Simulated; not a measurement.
# Co2N2Be2, HSE06: a self-consistent calculation at fixed positions

Program: an electronic-structure code (development build), plane waves with its own PAW datasets. The cell is a known structure type with other elements put in, at an estimated volume. It was generated, and needn't be a real material.

## Input

Lengths are in Å, energies in eV and positions fractional. Keys for the starting density, mixing and convergence are left out.

```yaml
crystal:
  lattice:
    - [3.207834, 0.0, 0.0]
    - [0.0, 2.790878, 0.0]
    - [0.0, 0.0, 6.781187]
  atoms:
    - { symbol: Co, position: [0.0, 0.5, 0.095], spin: 2.1 }
    - { symbol: Co, position: [0.5, 0.0, 0.905], spin: 2.1 }
    - { symbol: "N", position: [0.0, 0.0, 0.965] }
    - { symbol: "N", position: [0.5, 0.5, 0.035] }
    - { symbol: Be, position: [0.0, 0.0, 0.35] }
    - { symbol: Be, position: [0.5, 0.5, 0.65] }
  symmetry: { detect: false, time_reversal: true }
kpoints:
  mp_grid: { grid: [3, 4, 2], shift: [0, 0, 0] }
magnetization:
  spin_polarized: true
scf:
  occupations: { method: fermi_dirac }
hamiltonian:
  pseudopotentials: { kind: paw }
  xc: hse06
basis:
  ecutwfc: 420
```

## Result

- Free energy: -11191.2363 eV per cell, -1865.2061 eV per atom (its zero depends on the PAW datasets)
- Energy extrapolated to zero smearing: -11191.2149 eV per cell
- Valence electrons: 48
- k-points at the start of the run: 14
- Spin: collinear
- Total spin moment of the cell: about 1.2 μB

Electrons near each atom are the smooth valence density's integral over a sphere (radii in Å: Co 1.39, N 1.02, Be 1.31). The spheres may overlap, only waves up to 11 Å⁻¹ are summed, and the values aren't ionic charges. The spin moments are the program's own, from other spheres that don't overlap.

| Atom | Electrons | Spin moment, μB |
|---|---|---|
| Co 1 | 20.29 | 0.29 |
| Co 2 | 20.29 | 0.29 |
| N 3 | 5.88 | 0.19 |
| N 4 | 5.88 | 0.19 |
| Be 5 | 1.51 | 0.01 |
| Be 6 | 1.51 | 0.01 |

Long-wave Fourier components of the smooth valence density, as its integral over the cell times exp(-iG·r), in electrons:

| h k l | d, Å | Re | Im |
|---|---|---|---|
| 0 0 1 | 6.781 | 33.5 | 0.00 |
| 0 0 2 | 3.391 | 15.8 | 0.00 |
| 1 0 1 | 2.900 | 0.00 | -13.3 |
| 1 0 -1 | 2.900 | 0.00 | 13.3 |
| 0 1 1 | 2.581 | 0.00 | 14.1 |
| 0 1 -1 | 2.581 | 0.00 | -14.1 |
| 1 0 2 | 2.330 | 0.00 | -17.5 |
| 1 0 -2 | 2.330 | 0.00 | 17.5 |
| 0 0 3 | 2.260 | -0.40 | 0.00 |
| 0 1 2 | 2.155 | 0.00 | 21.0 |
| 0 1 -2 | 2.155 | 0.00 | -21.0 |
| 1 1 0 | 2.106 | -15.4 | 0.00 |
| 1 -1 0 | 2.106 | -15.4 | 0.00 |
| 1 1 1 | 2.011 | -11.8 | 0.00 |

This state isn't known to be the ground state. A hybrid can settle in a wrong state on a partly filled d or f shell, so these values are doubtful.
